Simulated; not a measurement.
# BeRb2F6, PBE: a self-consistent calculation at fixed positions

Program: an electronic-structure code (development build), plane waves with its own PAW datasets. The cell is a known structure type with other elements put in, at an estimated volume. It was generated, and needn't be a real material.

## Input

Lengths are in Å, energies in eV and positions fractional. Keys for the starting density, mixing and convergence are left out.

```yaml
crystal:
  lattice:
    - [0.0, 4.242197, 4.242197]
    - [4.242197, 0.0, 4.242197]
    - [4.242197, 4.242197, 0.0]
  atoms:
    - { symbol: Be, position: [0.0, 0.0, 0.0] }
    - { symbol: Rb, position: [0.25, 0.25, 0.25] }
    - { symbol: Rb, position: [0.75, 0.75, 0.75] }
    - { symbol: F, position: [0.798, 0.202, 0.202] }
    - { symbol: F, position: [0.202, 0.798, 0.202] }
    - { symbol: F, position: [0.202, 0.798, 0.798] }
    - { symbol: F, position: [0.798, 0.202, 0.798] }
    - { symbol: F, position: [0.202, 0.202, 0.798] }
    - { symbol: F, position: [0.798, 0.798, 0.202] }
kpoints:
  mp_grid: { grid: [4, 4, 4], shift: [0.0, 0.0, 0.0] }
magnetization:
  spin_polarized: false
scf:
  occupations: { method: fermi_dirac }
  lower_state_search: "off"
hamiltonian:
  pseudopotentials: { kind: paw }
  xc: pbe
basis:
  ecutwfc: 420
```

## Result

- Free energy: -11480.7493 eV per cell, -1275.6388 eV per atom (its zero depends on the PAW datasets)
- Energy extrapolated to zero smearing: -11480.5432 eV per cell
- Valence electrons: 62
- k-points at the start of the run: 8
- Spin: not polarised

Electrons near each atom are the smooth valence density's integral over a sphere (radii in Å: Be 1.31, Rb 1.40, F 0.96). The spheres may overlap, only waves up to 11 Å⁻¹ are summed, and the values aren't ionic charges.

| Atom | Electrons |
|---|---|
| Be 1 | 4.41 |
| Rb 2 | 7.45 |
| Rb 3 | 7.45 |
| F 4 | 6.60 |
| F 5 | 6.60 |
| F 6 | 6.60 |
| F 7 | 6.60 |
| F 8 | 6.60 |
| F 9 | 6.60 |

Long-wave Fourier components of the smooth valence density, as its integral over the cell times exp(-iG·r), in electrons:

| h k l | d, Å | Re | Im |
|---|---|---|---|
| 0 0 1 | 4.899 | 12.5 | 0.00 |
| 0 1 0 | 4.899 | 12.5 | 0.00 |
| 1 0 0 | 4.899 | 12.5 | 0.00 |
| 1 1 1 | 4.899 | 12.5 | 0.00 |
| 0 1 1 | 4.242 | 3.90 | 0.00 |
| 1 0 1 | 4.242 | 3.90 | 0.00 |
| 1 1 0 | 4.242 | 3.90 | 0.00 |
| 0 1 -1 | 3.000 | 1.79 | 0.00 |
| 1 0 -1 | 3.000 | 1.79 | 0.00 |
| 1 1 2 | 3.000 | 1.79 | 0.00 |
| 1 2 1 | 3.000 | 1.79 | 0.00 |
| 1 -1 0 | 3.000 | 1.79 | 0.00 |
| 2 1 1 | 3.000 | 1.79 | 0.00 |
| 1 2 2 | 2.558 | -1.62 | 0.00 |

This state isn't known to be the ground state.
